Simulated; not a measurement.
# F6BrCs2, r2SCAN: a self-consistent calculation at fixed positions

Program: an electronic-structure code (development build), plane waves with its own PAW datasets. The cell is a crystal's, with a point defect. It was generated, and needn't be a real material.

## Input

Lengths are in Å, energies in eV and positions fractional. Keys for the starting density, mixing and convergence are left out.

```yaml
crystal:
  lattice:
    - [-0.019256, 4.684978, 4.621194]
    - [4.695663, -0.010986, 4.612924]
    - [4.629128, 4.610174, 0.055549]
  atoms:
    - { symbol: F, position: [0.778297, 0.209526, 0.218272] }
    - { symbol: F, position: [0.199731, 0.806031, 0.227187] }
    - { symbol: F, position: [0.19269, 0.823812, 0.758471] }
    - { symbol: F, position: [0.812361, 0.215468, 0.759429] }
    - { symbol: F, position: [0.176283, 0.217925, 0.813317] }
    - { symbol: F, position: [0.832673, 0.777934, 0.207699] }
    - { symbol: Br, position: [0.034934, 0.996409, 0.984532] }
    - { symbol: Cs, position: [0.263591, 0.277237, 0.227597] }
    - { symbol: Cs, position: [0.776745, 0.751022, 0.749184] }
kpoints:
  mp_grid: { grid: [4, 4, 4], shift: [0.5, 0.0, 0.5] }
magnetization:
  spin_polarized: false
scf:
  occupations: { method: gaussian, width: 0.0215 }
  lower_state_search: "off"
hamiltonian:
  pseudopotentials: { kind: paw }
  xc: r2scan
basis:
  ecutwfc: 500
```

## Result

- Free energy: -19020.7803 eV per cell, -2113.4200 eV per atom (its zero depends on the PAW datasets)
- Energy extrapolated to zero smearing: -19020.7797 eV per cell
- Valence electrons: 67
- k-points at the start of the run: 32
- Spin: not polarised

Electrons near each atom are the smooth valence density's integral over a sphere (radii in Å: F 0.96, Br 1.40, Cs 1.40). The spheres may overlap, only waves up to 11 Å⁻¹ are summed, and the values aren't ionic charges.

| Atom | Electrons |
|---|---|
| F 1 | 6.67 |
| F 2 | 6.70 |
| F 3 | 6.71 |
| F 4 | 6.67 |
| F 5 | 6.81 |
| F 6 | 6.71 |
| Br 7 | 7.30 |
| Cs 8 | 6.68 |
| Cs 9 | 6.68 |

Long-wave Fourier components of the smooth valence density, as its integral over the cell times exp(-iG·r), in electrons:

| h k l | d, Å | Re | Im |
|---|---|---|---|
| 1 0 0 | 5.394 | 19.4 | -0.84 |
| 0 1 0 | 5.381 | 14.5 | -0.51 |
| 1 1 1 | 5.365 | 13.9 | -0.65 |
| 0 0 1 | 5.279 | 12.7 | 0.27 |
| 0 1 1 | 4.671 | 7.24 | 0.06 |
| 1 0 1 | 4.652 | 6.99 | 0.90 |
| 1 1 0 | 4.589 | 9.38 | 0.14 |
| 1 -1 0 | 3.327 | 2.35 | -3.50 |
| 1 2 1 | 3.291 | 1.70 | -2.20 |
| 2 1 1 | 3.290 | 3.43 | 0.86 |
| 1 1 2 | 3.266 | -0.60 | -3.36 |
| 1 0 -1 | 3.257 | 2.27 | -3.58 |
| 0 1 -1 | 3.244 | 0.20 | -2.86 |
| 0 2 1 | 2.830 | -0.02 | 0.94 |

This state isn't known to be the ground state.
